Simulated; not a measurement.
# Hg2Mn2, PBE0: a self-consistent calculation at fixed positions

Program: an electronic-structure code (development build), plane waves with its own PAW datasets. The cell is strained, with displaced atoms. It was generated, and needn't be a real material.

## Input

Lengths are in Å, energies in eV and positions fractional. Keys for the starting density, mixing and convergence are left out.

```yaml
crystal:
  lattice:
    - [6.392592, -0.001015, 0.002057]
    - [-0.000507, 3.193733, 0.002529]
    - [0.001036, 0.002548, 3.22371]
  atoms:
    - { symbol: Hg, position: [0.024311, 0.024962, 0.939119] }
    - { symbol: Hg, position: [0.493196, 0.042718, 0.967748] }
    - { symbol: Mn, position: [0.235211, 0.537404, 0.470218], spin: 4.5 }
    - { symbol: Mn, position: [0.70306, 0.540956, 0.47807], spin: 4.5 }
kpoints:
  mp_grid: { grid: [3, 6, 6], shift: [0, 0, 0] }
magnetization:
  spin_polarized: true
scf:
  occupations: { method: fermi_dirac }
hamiltonian:
  pseudopotentials: { kind: paw }
  xc: pbe0
basis:
  ecutwfc: 420
```

## Result

- Free energy: -35423.1659 eV per cell, -8855.7915 eV per atom (its zero depends on the PAW datasets)
- Energy extrapolated to zero smearing: -35423.1631 eV per cell
- Valence electrons: 70
- k-points at the start of the run: 56
- Spin: collinear
- Total spin moment of the cell: about 8.5 μB

Electrons near each atom are the smooth valence density's integral over a sphere (radii in Å: Hg 1.40, Mn 1.40). The spheres may overlap, only waves up to 11 Å⁻¹ are summed, and the values aren't ionic charges. The spin moments are the program's own, from other spheres that don't overlap.

| Atom | Electrons | Spin moment, μB |
|---|---|---|
| Hg 1 | 18.87 | 0.00 |
| Hg 2 | 18.97 | 0.00 |
| Mn 3 | 14.34 | 4.11 |
| Mn 4 | 14.18 | 4.21 |

Long-wave Fourier components of the smooth valence density, as its integral over the cell times exp(-iG·r), in electrons:

| h k l | d, Å | Re | Im |
|---|---|---|---|
| 1 0 0 | 6.393 | -2.87 | -4.01 |
| 0 0 1 | 3.224 | 3.98 | 4.14 |
| 2 0 0 | 3.196 | 6.22 | -10.9 |
| 0 1 0 | 3.194 | 4.87 | -0.31 |
| 1 0 1 | 2.879 | 1.48 | 0.39 |
| 1 0 -1 | 2.878 | 1.00 | -4.13 |
| 1 -1 0 | 2.857 | 2.61 | -2.64 |
| 1 1 0 | 2.857 | 1.54 | -1.03 |
| 0 1 1 | 2.271 | 35.1 | 0.06 |
| 2 0 1 | 2.271 | 32.3 | 12.0 |
| 2 0 -1 | 2.269 | 32.4 | -3.29 |
| 0 1 -1 | 2.267 | 31.7 | -15.7 |
| 2 -1 0 | 2.260 | 31.0 | 11.6 |
| 2 1 0 | 2.259 | 33.6 | -3.46 |

This state isn't known to be the ground state.
